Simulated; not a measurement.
# AlCl4, a composed functional: a self-consistent calculation at fixed positions

Program: an electronic-structure code (development build), plane waves with its own PAW datasets. The system is an isolated atom, molecule or cluster in a periodic box.

## Input

Lengths are in Å, energies in eV and positions fractional. Keys for the starting density, mixing and convergence are left out.

```yaml
crystal:
  lattice:
    - [13.946615, 0.0, 0.0]
    - [0.0, 13.946615, 0.0]
    - [0.0, 0.0, 13.946615]
  atoms:
    - { symbol: Al, position: [0.5, 0.5, 0.5] }
    - { symbol: Cl, position: [0.590247573, 0.590247573, 0.590247573] }
    - { symbol: Cl, position: [0.590247573, 0.409752427, 0.409752427] }
    - { symbol: Cl, position: [0.409752427, 0.590247573, 0.409752427] }
    - { symbol: Cl, position: [0.409752427, 0.409752427, 0.590247573] }
kpoints:
  mp_grid: { grid: [1, 1, 1], shift: [0.0, 0.0, 0.0] }
magnetization:
  spin_polarized: false
scf:
  occupations: { method: cold, width: 0.0579 }
  lower_state_search: "off"
hamiltonian:
  pseudopotentials: { kind: paw }
  xc: { exchange: slater, correlation: vwn5 }
basis:
  ecutwfc: 420
```

## Result

- Free energy: -4693.8139 eV per cell, -938.7628 eV per atom (its zero depends on the PAW datasets)
- Energy extrapolated to zero smearing: -4693.8089 eV per cell
- Valence electrons: 31
- k-points at the start of the run: 1
- Spin: not polarised

Electrons near each atom are the smooth valence density's integral over a sphere (radii in Å: Al 1.40, Cl 1.28). The spheres may overlap, only waves up to 11 Å⁻¹ are summed, and the values aren't ionic charges.

| Atom | Electrons |
|---|---|
| Al 1 | 2.65 |
| Cl 2 | 6.12 |
| Cl 3 | 6.12 |
| Cl 4 | 6.12 |
| Cl 5 | 6.12 |

Long-wave Fourier components of the smooth valence density, as its integral over the cell times exp(-iG·r), in electrons:

| h k l | d, Å | Re | Im |
|---|---|---|---|
| 0 0 1 | 13.947 | -25.6 | 0.00 |
| 0 1 0 | 13.947 | -25.6 | 0.00 |
| 1 0 0 | 13.947 | -25.6 | 0.00 |
| 0 1 1 | 9.862 | 21.1 | 0.00 |
| 0 1 -1 | 9.862 | 21.1 | 0.00 |
| 1 0 1 | 9.862 | 21.1 | 0.00 |
| 1 0 -1 | 9.862 | 21.1 | 0.00 |
| 1 1 0 | 9.862 | 21.1 | 0.00 |
| 1 -1 0 | 9.862 | 21.1 | 0.00 |
| 1 1 1 | 8.052 | -17.5 | -3.92 |
| 1 1 -1 | 8.052 | -17.5 | 3.92 |
| 1 -1 1 | 8.052 | -17.5 | 3.92 |
| 1 -1 -1 | 8.052 | -17.5 | -3.92 |
| 0 0 2 | 6.973 | 12.5 | 0.00 |

This state isn't known to be the ground state.
